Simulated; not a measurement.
# SiF2, r2SCAN: a self-consistent calculation at fixed positions

Program: an electronic-structure code (development build), plane waves with its own PAW datasets. The cell is a known structure type with other elements put in, at an estimated volume. It was generated, and needn't be a real material.

## Input

Lengths are in Å, energies in eV and positions fractional. Keys for the starting density, mixing and convergence are left out.

```yaml
crystal:
  lattice:
    - [3.255272, 0.0, 0.0]
    - [-1.627636, 2.819149, 0.0]
    - [0.0, 0.0, 5.103475]
  atoms:
    - { symbol: Si, position: [0.0, 0.0, 0.0] }
    - { symbol: F, position: [0.33333, 0.66667, 0.265] }
    - { symbol: F, position: [0.66667, 0.33333, 0.735] }
kpoints:
  mp_grid: { grid: [6, 6, 4], shift: [0.0, 0.0, 0.0] }
magnetization:
  spin_polarized: false
scf:
  occupations: { method: cold, width: 0.1383 }
  lower_state_search: "off"
hamiltonian:
  pseudopotentials: { kind: paw }
  xc: r2scan
basis:
  ecutwfc: 500
```

## Result

- Free energy: -2256.7614 eV per cell, -752.2538 eV per atom (its zero depends on the PAW datasets)
- Energy extrapolated to zero smearing: -2256.7614 eV per cell
- Valence electrons: 18
- k-points at the start of the run: 24
- Spin: not polarised

Electrons near each atom are the smooth valence density's integral over a sphere (radii in Å: Si 1.40, F 0.96). The spheres may overlap, only waves up to 11 Å⁻¹ are summed, and the values aren't ionic charges.

| Atom | Electrons |
|---|---|
| Si 1 | 2.59 |
| F 2 | 6.64 |
| F 3 | 6.64 |

Long-wave Fourier components of the smooth valence density, as its integral over the cell times exp(-iG·r), in electrons:

| h k l | d, Å | Re | Im |
|---|---|---|---|
| 0 0 1 | 5.104 | 0.97 | 0.00 |
| 0 1 0 | 2.819 | -4.57 | 0.00 |
| 1 0 0 | 2.819 | -4.57 | 0.00 |
| 1 -1 0 | 2.819 | -4.57 | 0.00 |
| 0 0 2 | 2.552 | -9.12 | 0.00 |
| 0 1 1 | 2.468 | 9.23 | 0.00 |
| 0 1 -1 | 2.468 | -7.45 | 0.00 |
| 1 0 1 | 2.468 | -7.45 | 0.00 |
| 1 0 -1 | 2.468 | 9.23 | 0.00 |
| 1 -1 1 | 2.468 | 9.23 | 0.00 |
| 1 -1 -1 | 2.468 | -7.45 | 0.00 |
| 0 1 2 | 1.892 | 2.59 | 0.00 |
| 0 1 -2 | 1.892 | 4.82 | 0.00 |
| 1 0 2 | 1.892 | 4.82 | 0.00 |

This state isn't known to be the ground state.
